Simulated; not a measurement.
# O8Se2Cr2, r2SCAN: a self-consistent calculation at fixed positions

Program: an electronic-structure code (development build), plane waves with its own PAW datasets. The cell is a known structure type with other elements put in, at an estimated volume. It was generated, and needn't be a real material.

## Input

Lengths are in Å, energies in eV and positions fractional. Keys for the starting density, mixing and convergence are left out.

```yaml
crystal:
  lattice:
    - [2.70063024, 4.10831018, 0.0]
    - [2.70063024, -4.10831018, 0.0]
    - [0.0, 0.0, -6.64077287]
  atoms:
    - { symbol: O, position: [0.25, 0.75, 0.95] }
    - { symbol: O, position: [0.75, 0.25, 0.45] }
    - { symbol: O, position: [0.75, 0.25, 0.05] }
    - { symbol: O, position: [0.25, 0.75, 0.55] }
    - { symbol: Se, position: [0.36, 0.64, 0.75] }
    - { symbol: Se, position: [0.64, 0.36, 0.25] }
    - { symbol: Cr, position: [0.0, 0.0, 0.0] }
    - { symbol: Cr, position: [0.0, 0.0, 0.5] }
    - { symbol: O, position: [0.73, 0.77, 0.75] }
    - { symbol: O, position: [0.27, 0.23, 0.25] }
    - { symbol: O, position: [0.77, 0.73, 0.25] }
    - { symbol: O, position: [0.23, 0.27, 0.75] }
kpoints:
  mp_grid: { grid: [4, 4, 3], shift: [0.0, 0.0, 0.0] }
magnetization:
  spin_polarized: false
scf:
  occupations: { method: fermi_dirac }
  lower_state_search: "off"
hamiltonian:
  pseudopotentials: { kind: paw }
  xc: r2scan
basis:
  ecutwfc: 500
```

## Result

- Free energy: -22257.3434 eV per cell, -1854.7786 eV per atom (its zero depends on the PAW datasets)
- Energy extrapolated to zero smearing: -22257.0707 eV per cell
- Valence electrons: 108
- k-points at the start of the run: 14
- Spin: not polarised

Electrons near each atom are the smooth valence density's integral over a sphere (radii in Å: O 0.95, Se 1.40, Cr 1.40). The spheres may overlap, only waves up to 11 Å⁻¹ are summed, and the values aren't ionic charges.

| Atom | Electrons |
|---|---|
| O 1 | 5.87 |
| O 2 | 5.87 |
| O 3 | 5.87 |
| O 4 | 5.87 |
| Se 5 | 18.38 |
| Se 6 | 18.38 |
| Cr 7 | 13.26 |
| Cr 8 | 13.26 |
| O 9 | 5.82 |
| O 10 | 5.82 |
| O 11 | 5.82 |
| O 12 | 5.82 |

Long-wave Fourier components of the smooth valence density, as its integral over the cell times exp(-iG·r), in electrons:

| h k l | d, Å | Re | Im |
|---|---|---|---|
| 0 1 0 | 4.513 | 6.38 | 0.00 |
| 1 0 0 | 4.513 | 6.38 | 0.00 |
| 1 -1 0 | 4.108 | 16.3 | 0.00 |
| 0 1 1 | 3.733 | -24.3 | 0.00 |
| 0 1 -1 | 3.733 | 24.3 | 0.00 |
| 1 0 1 | 3.733 | 24.3 | 0.00 |
| 1 0 -1 | 3.733 | -24.3 | 0.00 |
| 1 -1 1 | 3.494 | -27.1 | 0.00 |
| 1 -1 -1 | 3.494 | 27.1 | 0.00 |
| 0 0 2 | 3.320 | -6.05 | 0.00 |
| 1 1 0 | 2.701 | 36.9 | 0.00 |
| 0 1 2 | 2.675 | 29.7 | 0.00 |
| 0 1 -2 | 2.675 | 29.7 | 0.00 |
| 1 0 2 | 2.675 | 29.7 | 0.00 |

This state isn't known to be the ground state.
